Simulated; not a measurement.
# VLi2O2, HSE06: a self-consistent calculation at fixed positions

Program: an electronic-structure code (development build), plane waves with its own PAW datasets. The cell is a known structure type with other elements put in, at an estimated volume. It was generated, and needn't be a real material.

## Input

Lengths are in Å, energies in eV and positions fractional. Keys for the starting density, mixing and convergence are left out.

```yaml
crystal:
  lattice:
    - [0.0, 2.941596, 0.0]
    - [3.698007, 0.0, 0.0]
    - [1.849003, 1.470798, -4.624486]
  atoms:
    - { symbol: V, position: [0.0, 0.0, 0.0], spin: 2.0 }
    - { symbol: Li, position: [0.265, 0.265, 0.47] }
    - { symbol: Li, position: [0.735, 0.735, 0.53] }
    - { symbol: O, position: [0.643, 0.143, 0.714] }
    - { symbol: O, position: [0.357, 0.857, 0.286] }
kpoints:
  mp_grid: { grid: [4, 3, 2], shift: [0, 0, 0] }
magnetization:
  spin_polarized: true
scf:
  occupations: { method: gaussian, width: 0.0596 }
hamiltonian:
  pseudopotentials: { kind: paw }
  xc: hse06
basis:
  ecutwfc: 420
```

## Result

- Free energy: -4459.6597 eV per cell, -891.9319 eV per atom (its zero depends on the PAW datasets)
- Energy extrapolated to zero smearing: -4459.6597 eV per cell
- Valence electrons: 31
- k-points at the start of the run: 14
- Spin: collinear
- Total spin moment of the cell: about 3.0 μB

Electrons near each atom are the smooth valence density's integral over a sphere (radii in Å: V 1.40, Li 1.40, O 0.95). The spheres may overlap, only waves up to 11 Å⁻¹ are summed, and the values aren't ionic charges. The spin moments are the program's own, from other spheres that don't overlap.

| Atom | Electrons | Spin moment, μB |
|---|---|---|
| V 1 | 12.69 | 1.90 |
| Li 2 | 4.12 | 0.00 |
| Li 3 | 4.12 | 0.00 |
| O 4 | 5.83 | 0.02 |
| O 5 | 5.83 | 0.02 |

Long-wave Fourier components of the smooth valence density, as its integral over the cell times exp(-iG·r), in electrons:

| h k l | d, Å | Re | Im |
|---|---|---|---|
| 0 0 1 | 4.625 | 3.44 | 0.00 |
| 0 1 0 | 3.434 | 14.8 | 0.00 |
| 0 1 1 | 3.434 | 14.8 | 0.00 |
| 1 0 0 | 2.803 | 2.16 | 0.00 |
| 1 0 1 | 2.803 | 2.16 | 0.00 |
| 0 1 2 | 2.368 | 1.04 | 0.00 |
| 0 1 -1 | 2.368 | 0.92 | 0.00 |
| 0 0 2 | 2.312 | 3.37 | 0.00 |
| 1 1 1 | 2.302 | 2.69 | 0.00 |
| 1 -1 0 | 2.302 | 2.69 | 0.00 |
| 1 0 2 | 2.128 | 13.2 | 0.00 |
| 1 0 -1 | 2.128 | 13.2 | 0.00 |
| 1 1 0 | 2.061 | 4.33 | 0.00 |
| 1 1 2 | 2.061 | 4.49 | 0.00 |

This state isn't known to be the ground state. A hybrid can settle in a wrong state on a partly filled d or f shell, so these values are doubtful.
